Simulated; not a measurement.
# SrO6Cu, a composed functional: a self-consistent calculation at fixed positions

Program: an electronic-structure code (development build), plane waves with its own PAW datasets. The cell is a known structure type with other elements put in, at an estimated volume. It was generated, and needn't be a real material.

## Input

Lengths are in Å, energies in eV and positions fractional. Keys for the starting density, mixing and convergence are left out.

```yaml
crystal:
  lattice:
    - [3.4150363, 1.97167056, 2.19791161]
    - [-3.4150363, 1.97167056, 2.19791161]
    - [0.0, -3.94334112, 2.19791161]
  atoms:
    - { symbol: Sr, position: [0.5, 0.5, 0.5] }
    - { symbol: O, position: [0.263, 0.888, 0.263] }
    - { symbol: O, position: [0.263, 0.263, 0.888] }
    - { symbol: O, position: [0.888, 0.263, 0.263] }
    - { symbol: O, position: [0.737, 0.112, 0.737] }
    - { symbol: O, position: [0.112, 0.737, 0.737] }
    - { symbol: O, position: [0.737, 0.737, 0.112] }
    - { symbol: Cu, position: [0.0, 0.0, 0.0] }
kpoints:
  mp_grid: { grid: [4, 4, 4], shift: [0.5, 0.5, 0.5] }
magnetization:
  spin_polarized: false
scf:
  occupations: { method: fermi_dirac, width: 0.042 }
  lower_state_search: "off"
hamiltonian:
  pseudopotentials: { kind: paw }
  xc: { exchange: { rpw86: 0.36, rpbe: 0.64 }, correlation: pbe }
basis:
  ecutwfc: 420
```

## Result

- Free energy: -13608.2478 eV per cell, -1701.0310 eV per atom (its zero depends on the PAW datasets)
- Energy extrapolated to zero smearing: -13608.2191 eV per cell
- Valence electrons: 65
- k-points at the start of the run: 10
- Spin: not polarised

Electrons near each atom are the smooth valence density's integral over a sphere (radii in Å: Sr 1.40, O 0.95, Cu 1.40). The spheres may overlap, only waves up to 11 Å⁻¹ are summed, and the values aren't ionic charges.

| Atom | Electrons |
|---|---|
| Sr 1 | 8.11 |
| O 2 | 5.46 |
| O 3 | 5.46 |
| O 4 | 5.46 |
| O 5 | 5.46 |
| O 6 | 5.46 |
| O 7 | 5.46 |
| Cu 8 | 22.07 |

Long-wave Fourier components of the smooth valence density, as its integral over the cell times exp(-iG·r), in electrons:

| h k l | d, Å | Re | Im |
|---|---|---|---|
| 0 0 1 | 4.403 | 15.8 | 0.00 |
| 0 1 0 | 4.403 | 15.8 | 0.00 |
| 1 0 0 | 4.403 | 15.8 | 0.00 |
| 1 -1 0 | 3.415 | 16.4 | 0.00 |
| 0 1 -1 | 3.415 | 16.4 | 0.00 |
| 1 0 -1 | 3.415 | 16.4 | 0.00 |
| 0 1 1 | 2.880 | 19.8 | 0.00 |
| 1 0 1 | 2.880 | 19.8 | 0.00 |
| 1 1 0 | 2.880 | 19.8 | 0.00 |
| 1 1 -1 | 2.699 | 16.6 | 0.00 |
| 1 -1 1 | 2.699 | 16.6 | 0.00 |
| 1 -1 -1 | 2.699 | 16.6 | 0.00 |
| 0 0 2 | 2.201 | 2.76 | 0.00 |
| 0 2 0 | 2.201 | 2.76 | 0.00 |

This state isn't known to be the ground state.
